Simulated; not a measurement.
# Sc2Ce2C2, a composed functional: a self-consistent calculation at fixed positions

Program: an electronic-structure code (development build), plane waves with its own PAW datasets. The cell is a known structure type with other elements put in, at an estimated volume. It was generated, and needn't be a real material.

## Input

Lengths are in Å, energies in eV and positions fractional. Keys for the starting density, mixing and convergence are left out.

```yaml
crystal:
  lattice:
    - [0.0, 4.141619, 0.0]
    - [4.141619, 0.0, 0.0]
    - [2.07081, 2.07081, -7.608237]
  atoms:
    - { symbol: Sc, position: [0.5, 0.0, 0.0] }
    - { symbol: Sc, position: [0.0, 0.5, 0.0] }
    - { symbol: Ce, position: [0.326, 0.326, 0.348] }
    - { symbol: Ce, position: [0.674, 0.674, 0.652] }
    - { symbol: C, position: [0.124, 0.124, 0.752] }
    - { symbol: C, position: [0.876, 0.876, 0.248] }
kpoints:
  mp_grid: { grid: [5, 5, 3], shift: [0.5, 0.5, 0.5] }
magnetization:
  spin_polarized: false
scf:
  occupations: { method: fermi_dirac, width: 0.0531 }
  lower_state_search: "off"
hamiltonian:
  pseudopotentials: { kind: paw }
  xc:
    exchange: { pbe: { weight: 1.0, kappa: 0.564, mu: 0.2351 } }
    correlation: lda
basis:
  ecutwfc: 420
```

## Result

- Free energy: -18124.0174 eV per cell, -3020.6696 eV per atom (its zero depends on the PAW datasets)
- Energy extrapolated to zero smearing: -18123.9307 eV per cell
- Valence electrons: 54
- k-points at the start of the run: 24
- Spin: not polarised

Electrons near each atom are the smooth valence density's integral over a sphere (radii in Å: Sc 1.40, Ce 1.40, C 1.06). The spheres may overlap, only waves up to 11 Å⁻¹ are summed, and the values aren't ionic charges.

| Atom | Electrons |
|---|---|
| Sc 1 | 9.60 |
| Sc 2 | 9.60 |
| Ce 3 | 9.31 |
| Ce 4 | 9.31 |
| C 5 | 3.38 |
| C 6 | 3.38 |

Long-wave Fourier components of the smooth valence density, as its integral over the cell times exp(-iG·r), in electrons:

| h k l | d, Å | Re | Im |
|---|---|---|---|
| 0 0 1 | 7.608 | 8.22 | 0.00 |
| 0 1 0 | 3.996 | -1.86 | 0.00 |
| 0 1 1 | 3.996 | -1.86 | 0.00 |
| 1 0 0 | 3.996 | -1.86 | 0.00 |
| 1 0 1 | 3.996 | -1.86 | 0.00 |
| 0 0 2 | 3.804 | 4.84 | 0.00 |
| 0 1 2 | 3.208 | 6.35 | 0.00 |
| 1 0 2 | 3.208 | 6.35 | 0.00 |
| 0 1 -1 | 3.208 | 6.35 | 0.00 |
| 1 0 -1 | 3.208 | 6.35 | 0.00 |
| 1 1 1 | 2.929 | 1.21 | 0.00 |
| 1 -1 0 | 2.929 | 1.21 | 0.00 |
| 1 1 0 | 2.733 | -16.0 | 0.00 |
| 1 1 2 | 2.733 | -16.0 | 0.00 |

This state isn't known to be the ground state.
